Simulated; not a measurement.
# K2Yb2S4, r2SCAN: a self-consistent calculation at fixed positions

Program: an electronic-structure code (development build), plane waves with its own PAW datasets. The cell is strained, with displaced atoms. It was generated, and needn't be a real material.

## Input

Lengths are in Å, energies in eV and positions fractional. Keys for the starting density, mixing and convergence are left out.

```yaml
crystal:
  lattice:
    - [5.960071, 3.497834, 0.079571]
    - [-1.9792, 3.484861, 0.017547]
    - [0.053168, -2.255359, 7.566065]
  atoms:
    - { symbol: K, position: [0.987433, 0.993653, 0.000606] }
    - { symbol: K, position: [0.505454, 0.495819, 0.994991] }
    - { symbol: Yb, position: [0.22307, 0.79766, 0.49249] }
    - { symbol: Yb, position: [0.737536, 0.168931, 0.515984] }
    - { symbol: S, position: [0.150048, 0.362781, 0.684428] }
    - { symbol: S, position: [0.5674, 0.844439, 0.710198] }
    - { symbol: S, position: [0.386089, 0.164678, 0.253306] }
    - { symbol: S, position: [0.919114, 0.581109, 0.348047] }
kpoints:
  mp_grid: { grid: [3, 5, 3], shift: [0.5, 0.5, 0.0] }
magnetization:
  spin_polarized: false
scf:
  occupations: { method: cold, width: 0.0101 }
  lower_state_search: standard
hamiltonian:
  pseudopotentials: { kind: paw }
  xc: r2scan
basis:
  ecutwfc: 500
```

## Result

- Free energy: -34332.7796 eV per cell, -4291.5974 eV per atom (its zero depends on the PAW datasets)
- Energy extrapolated to zero smearing: -34332.7795 eV per cell
- Valence electrons: 90
- k-points at the start of the run: 23
- Spin: not polarised

Electrons near each atom are the smooth valence density's integral over a sphere (radii in Å: K 1.40, Yb 1.40, S 1.32). The spheres may overlap, only waves up to 11 Å⁻¹ are summed, and the values aren't ionic charges.

| Atom | Electrons |
|---|---|
| K 1 | 7.83 |
| K 2 | 7.89 |
| Yb 3 | 22.19 |
| Yb 4 | 21.91 |
| S 5 | 5.40 |
| S 6 | 5.37 |
| S 7 | 5.26 |
| S 8 | 5.49 |

Long-wave Fourier components of the smooth valence density, as its integral over the cell times exp(-iG·r), in electrons:

| h k l | d, Å | Re | Im |
|---|---|---|---|
| 0 0 1 | 7.586 | -35.1 | 1.75 |
| 1 0 0 | 6.853 | 0.74 | -1.97 |
| 1 0 -1 | 5.445 | -1.73 | 2.46 |
| 1 0 1 | 4.789 | -6.78 | -1.54 |
| 0 1 0 | 3.882 | 12.9 | 0.48 |
| 0 1 -1 | 3.866 | -12.4 | -3.20 |
| 0 0 2 | 3.793 | 37.6 | -2.47 |
| 1 0 -2 | 3.515 | 2.20 | -0.07 |
| 1 1 -1 | 3.438 | -18.1 | -7.38 |
| 2 0 0 | 3.427 | -19.3 | -7.71 |
| 1 -1 0 | 3.405 | -21.2 | -0.34 |
| 1 1 0 | 3.352 | 30.6 | 7.62 |
| 1 -1 1 | 3.301 | 30.5 | 0.39 |
| 2 0 -1 | 3.285 | 32.6 | 10.5 |

This state isn't known to be the ground state.
